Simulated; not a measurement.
# S, B3LYP: a self-consistent calculation at fixed positions

Program: an electronic-structure code (development build), plane waves with its own PAW datasets. The system is an isolated atom, molecule or cluster in a periodic box.

## Input

Lengths are in Å, energies in eV and positions fractional. Keys for the starting density, mixing and convergence are left out.

```yaml
crystal:
  lattice:
    - [10.995277, 0.0, 0.0]
    - [0.0, 10.985024, 0.0]
    - [0.0, 0.0, 10.954219]
  atoms:
    - { symbol: S, position: [0.5, 0.5, 0.5], spin: 1.4 }
  symmetry: { detect: false, time_reversal: true }
kpoints:
  mp_grid: { grid: [1, 1, 1], shift: [0, 0, 0] }
magnetization:
  spin_polarized: true
scf:
  occupations: { method: fermi_dirac, width: 0.0229 }
hamiltonian:
  pseudopotentials: { kind: paw }
  xc: b3lyp
basis:
  ecutwfc: 420
```

## Result

- Free energy: -904.2451 eV per cell, -904.2451 eV per atom (its zero depends on the PAW datasets)
- Energy extrapolated to zero smearing: -904.2451 eV per cell
- Valence electrons: 6
- k-points at the start of the run: 1
- Spin: collinear
- Total spin moment of the cell: about 2.0 μB

Electrons near each atom are the smooth valence density's integral over a sphere (radii in Å: S 1.32). The spheres may overlap, only waves up to 11 Å⁻¹ are summed, and the values aren't ionic charges. The spin moments are the program's own, from other spheres that don't overlap.

| Atom | Electrons | Spin moment, μB |
|---|---|---|
| S 1 | 4.70 | 2.00 |

Long-wave Fourier components of the smooth valence density, as its integral over the cell times exp(-iG·r), in electrons:

| h k l | d, Å | Re | Im |
|---|---|---|---|
| 1 0 0 | 10.995 | -5.57 | 0.00 |
| 0 1 0 | 10.985 | -5.63 | 0.00 |
| 0 0 1 | 10.954 | -5.60 | 0.00 |
| 1 1 0 | 7.771 | 5.22 | 0.00 |
| 1 -1 0 | 7.771 | 5.25 | 0.00 |
| 1 0 1 | 7.760 | 5.28 | 0.00 |
| 1 0 -1 | 7.760 | 5.13 | 0.00 |
| 0 1 1 | 7.757 | 5.27 | 0.00 |
| 0 1 -1 | 7.757 | 5.25 | 0.00 |
| 1 1 1 | 6.338 | -4.96 | 0.00 |
| 1 1 -1 | 6.338 | -4.80 | 0.00 |
| 1 -1 1 | 6.338 | -4.97 | 0.00 |
| 1 -1 -1 | 6.338 | -4.84 | 0.00 |
| 2 0 0 | 5.498 | 4.49 | 0.00 |

This state isn't known to be the ground state.
